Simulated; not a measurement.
# LaPb, r2SCAN: a self-consistent calculation at fixed positions

Program: an electronic-structure code (development build), plane waves with its own PAW datasets. The cell is a known structure type with other elements put in, at an estimated volume. It was generated, and needn't be a real material.

## Input

Lengths are in Å, energies in eV and positions fractional. Keys for the starting density, mixing and convergence are left out.

```yaml
crystal:
  lattice:
    - [0.0, 3.246176, 3.246176]
    - [3.246176, 0.0, 3.246176]
    - [3.246176, 3.246176, 0.0]
  atoms:
    - { symbol: La, position: [0.0, 0.0, 0.0] }
    - { symbol: Pb, position: [0.5, 0.5, 0.5] }
kpoints:
  mp_grid: { grid: [5, 5, 5], shift: [0.0, 0.0, 0.0] }
magnetization:
  spin_polarized: false
scf:
  occupations: { method: fermi_dirac }
  lower_state_search: "off"
hamiltonian:
  pseudopotentials: { kind: paw }
  xc: r2scan
basis:
  ecutwfc: 500
```

## Result

- Free energy: -18186.8317 eV per cell, -9093.4158 eV per atom (its zero depends on the PAW datasets)
- Energy extrapolated to zero smearing: -18186.8028 eV per cell
- Valence electrons: 25
- k-points at the start of the run: 10
- Spin: not polarised

Electrons near each atom are the smooth valence density's integral over a sphere (radii in Å: La 1.40, Pb 1.40). The spheres may overlap, only waves up to 11 Å⁻¹ are summed, and the values aren't ionic charges.

| Atom | Electrons |
|---|---|
| La 1 | 8.18 |
| Pb 2 | 12.24 |

Long-wave Fourier components of the smooth valence density, as its integral over the cell times exp(-iG·r), in electrons:

| h k l | d, Å | Re | Im |
|---|---|---|---|
| 0 0 1 | 3.748 | -3.77 | 0.00 |
| 0 1 0 | 3.748 | -3.77 | 0.00 |
| 1 0 0 | 3.748 | -3.77 | 0.00 |
| 1 1 1 | 3.748 | -3.77 | 0.00 |
| 0 1 1 | 3.246 | 12.6 | 0.00 |
| 1 0 1 | 3.246 | 12.6 | 0.00 |
| 1 1 0 | 3.246 | 12.6 | 0.00 |
| 0 1 -1 | 2.295 | 7.53 | 0.00 |
| 1 0 -1 | 2.295 | 7.53 | 0.00 |
| 1 1 2 | 2.295 | 7.53 | 0.00 |
| 1 -1 0 | 2.295 | 7.53 | 0.00 |
| 1 2 1 | 2.295 | 7.53 | 0.00 |
| 2 1 1 | 2.295 | 7.53 | 0.00 |
| 0 1 2 | 1.958 | -2.71 | 0.00 |

This state isn't known to be the ground state.
